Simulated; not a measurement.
# Zn2P2Ca, revPBE0: a self-consistent calculation at fixed positions

Program: an electronic-structure code (development build), plane waves with its own PAW datasets. The cell matches entry 7221217 of the Crystallography Open Database, at 1.009 times its volume per atom.

## Input

Lengths are in Å, energies in eV and positions fractional. Keys for the starting density, mixing and convergence are left out.

```yaml
crystal:
  lattice:
    - [2.025043, 3.507477, 0.0]
    - [-2.025043, 3.507477, 0.0]
    - [0.0, 0.0, 6.856461]
  atoms:
    - { symbol: Zn, position: [0.3333, 0.3334, 0.6318] }
    - { symbol: Zn, position: [0.6667, 0.6666, 0.3682] }
    - { symbol: P, position: [0.3333, 0.3334, 0.2606] }
    - { symbol: P, position: [0.6667, 0.6666, 0.7394] }
    - { symbol: Ca, position: [0.0, 0.0, 0.0] }
kpoints:
  mp_grid: { grid: [3, 3, 2], shift: [0, 0, 0] }
magnetization:
  spin_polarized: false
scf:
  occupations: { method: fermi_dirac }
hamiltonian:
  pseudopotentials: { kind: paw }
  xc: revpbe0
basis:
  ecutwfc: 420
```

## Result

The hybrid ran on the mesh above. Its free energy and density were then corrected to a 5×5×3 mesh, by adding the change that a revPBE run showed between the two meshes.

- Free energy: -9984.1538 eV per cell, -1996.8308 eV per atom (its zero depends on the PAW datasets)
- Valence electrons: 44
- k-points at the start of the run: 8
- Spin: not polarised

Electrons near each atom are the smooth valence density's integral over a sphere (radii in Å: Zn 1.40, P 1.39, Ca 1.40). The spheres may overlap, only waves up to 11 Å⁻¹ are summed, and the values aren't ionic charges.

| Atom | Electrons |
|---|---|
| Zn 1 | 11.30 |
| Zn 2 | 11.30 |
| P 3 | 4.68 |
| P 4 | 4.68 |
| Ca 5 | 8.39 |

Long-wave Fourier components of the smooth valence density, as its integral over the cell times exp(-iG·r), in electrons:

| h k l | d, Å | Re | Im |
|---|---|---|---|
| 0 0 1 | 6.856 | -6.86 | 0.00 |
| 0 1 0 | 3.507 | -5.31 | 0.00 |
| 1 0 0 | 3.507 | -5.30 | 0.00 |
| 1 1 0 | 3.507 | -5.30 | 0.00 |
| 0 0 2 | 3.428 | -0.09 | 0.00 |
| 0 1 1 | 3.123 | 19.2 | 0.00 |
| 0 1 -1 | 3.123 | 4.18 | 0.00 |
| 1 0 1 | 3.123 | 19.2 | 0.00 |
| 1 0 -1 | 3.123 | 4.17 | 0.00 |
| 1 1 1 | 3.123 | 4.17 | 0.00 |
| 1 1 -1 | 3.123 | 19.2 | 0.00 |
| 0 1 2 | 2.452 | -6.42 | 0.00 |
| 0 1 -2 | 2.452 | 18.9 | 0.00 |
| 1 0 2 | 2.452 | -6.42 | 0.00 |

This state isn't known to be the ground state.
